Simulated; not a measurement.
# RuSr2H6, a composed functional: a self-consistent calculation at fixed positions

Program: an electronic-structure code (development build), plane waves with its own PAW datasets. The cell is disordered. It was generated, and needn't be a real material.

## Input

Lengths are in Å, energies in eV and positions fractional. Keys for the starting density, mixing and convergence are left out.

```yaml
crystal:
  lattice:
    - [4.354063, -1.055522, -0.31621]
    - [0.941815, 5.147121, 0.515157]
    - [0.036875, -0.047783, 4.853748]
  atoms:
    - { symbol: Ru, position: [0.374734, 0.241393, 0.644768] }
    - { symbol: Sr, position: [0.993628, 0.728816, 0.580456] }
    - { symbol: Sr, position: [0.892557, 0.25339, 0.110218] }
    - { symbol: H, position: [0.577484, 0.51433, 0.325138] }
    - { symbol: H, position: [0.384418, 0.467958, 0.980626] }
    - { symbol: H, position: [0.534502, 0.587244, 0.779453] }
    - { symbol: H, position: [0.482507, 0.671396, 0.48501] }
    - { symbol: H, position: [0.299716, 0.895465, 0.947744] }
    - { symbol: H, position: [0.489113, 0.666403, 0.11041] }
kpoints:
  mp_grid: { grid: [4, 4, 4], shift: [0.0, 0.5, 0.5] }
magnetization:
  spin_polarized: false
scf:
  occupations: { method: methfessel_paxton, width: 0.1333 }
  lower_state_search: "off"
hamiltonian:
  pseudopotentials: { kind: paw }
  xc: { exchange: r2scan, correlation: pbesol }
basis:
  ecutwfc: 500
```

## Result

- Free energy: -13113.6274 eV per cell, -1457.0697 eV per atom (its zero depends on the PAW datasets)
- Energy extrapolated to zero smearing: -13113.6274 eV per cell
- Valence electrons: 42
- k-points at the start of the run: 32
- Spin: not polarised

Electrons near each atom are the smooth valence density's integral over a sphere (radii in Å: Ru 1.40, Sr 1.40, H 0.66). The spheres may overlap, only waves up to 11 Å⁻¹ are summed, and the values aren't ionic charges.

| Atom | Electrons |
|---|---|
| Ru 1 | 14.92 |
| Sr 2 | 8.14 |
| Sr 3 | 8.07 |
| H 4 | 0.63 |
| H 5 | 0.61 |
| H 6 | 0.59 |
| H 7 | 0.60 |
| H 8 | 0.58 |
| H 9 | 0.56 |

Long-wave Fourier components of the smooth valence density, as its integral over the cell times exp(-iG·r), in electrons:

| h k l | d, Å | Re | Im |
|---|---|---|---|
| 0 1 0 | 5.228 | -2.95 | -11.2 |
| 0 0 1 | 4.827 | -7.67 | 9.23 |
| 1 0 0 | 4.475 | -1.30 | -5.60 |
| 0 1 1 | 3.709 | 3.01 | -1.59 |
| 1 -1 0 | 3.502 | 5.25 | -8.13 |
| 0 1 -1 | 3.403 | -2.22 | -2.53 |
| 1 0 -1 | 3.377 | -5.69 | 11.3 |
| 1 1 0 | 3.306 | -3.09 | 5.55 |
| 1 0 1 | 3.195 | 10.6 | 0.00 |
| 1 -1 -1 | 2.981 | -16.0 | 4.46 |
| 1 1 1 | 2.745 | -1.97 | -16.8 |
| 1 1 -1 | 2.711 | 15.7 | -2.20 |
| 1 -1 1 | 2.708 | 3.72 | 15.6 |
| 0 2 0 | 2.614 | -15.2 | -2.32 |

This state isn't known to be the ground state.
